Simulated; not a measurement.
# F6FeNb, HSE06: a self-consistent calculation at fixed positions

Program: an electronic-structure code (development build), plane waves with its own PAW datasets. The cell is strained, with displaced atoms. It was generated, and needn't be a real material.

## Input

Lengths are in Å, energies in eV and positions fractional. Keys for the starting density, mixing and convergence are left out.

```yaml
crystal:
  lattice:
    - [5.449153, 0.046953, 0.031486]
    - [-2.683914, 4.816844, -0.032237]
    - [-2.683773, 1.573481, 4.705393]
  atoms:
    - { symbol: F, position: [0.354487, 0.274299, 0.251987] }
    - { symbol: F, position: [0.769268, 0.845335, 0.265575] }
    - { symbol: F, position: [0.162166, 0.651939, 0.270038] }
    - { symbol: F, position: [0.637269, 0.743236, 0.736187] }
    - { symbol: F, position: [0.261983, 0.153989, 0.755198] }
    - { symbol: F, position: [0.83372, 0.347381, 0.74873] }
    - { symbol: Fe, position: [0.003099, 0.996092, 0.016544] }
    - { symbol: Nb, position: [0.507912, 0.496016, 0.509881] }
kpoints:
  mp_grid: { grid: [2, 2, 2], shift: [0, 0, 0] }
magnetization:
  spin_polarized: false
scf:
  occupations: { method: fermi_dirac }
hamiltonian:
  pseudopotentials: { kind: paw }
  xc: hse06
basis:
  ecutwfc: 420
```

## Result

The hybrid ran on the mesh above. Its free energy and density were then corrected to a 4×4×4 mesh, by adding the change that a PBE run showed between the two meshes.

- Free energy: -13885.0084 eV per cell, -1735.6261 eV per atom (its zero depends on the PAW datasets)
- Valence electrons: 71
- k-points at the start of the run: 8
- Spin: not polarised

Electrons near each atom are the smooth valence density's integral over a sphere (radii in Å: F 0.96, Fe 1.40, Nb 1.40). The spheres may overlap, only waves up to 11 Å⁻¹ are summed, and the values aren't ionic charges.

| Atom | Electrons |
|---|---|
| F 1 | 6.76 |
| F 2 | 6.76 |
| F 3 | 6.75 |
| F 4 | 6.76 |
| F 5 | 6.74 |
| F 6 | 6.78 |
| Fe 7 | 15.27 |
| Nb 8 | 11.58 |

Long-wave Fourier components of the smooth valence density, as its integral over the cell times exp(-iG·r), in electrons:

| h k l | d, Å | Re | Im |
|---|---|---|---|
| 0 0 1 | 4.726 | 2.22 | -0.79 |
| 0 1 0 | 4.590 | 2.91 | 0.20 |
| 1 0 0 | 4.541 | 3.09 | 0.02 |
| 1 -1 -1 | 4.455 | 3.34 | 1.41 |
| 0 1 1 | 3.984 | 29.3 | -2.33 |
| 1 0 -1 | 3.953 | 28.5 | 2.22 |
| 1 -1 0 | 3.950 | 29.0 | -1.51 |
| 0 1 -1 | 2.869 | 10.4 | -0.13 |
| 1 0 1 | 2.857 | 10.3 | -3.89 |
| 1 -1 -2 | 2.815 | 9.57 | 3.15 |
| 1 1 0 | 2.797 | 5.23 | 1.04 |
| 1 -2 -1 | 2.756 | 2.48 | -1.50 |
| 2 -1 -1 | 2.724 | 2.64 | 0.72 |
| 1 -1 1 | 2.445 | 5.40 | -2.33 |

This state isn't known to be the ground state.
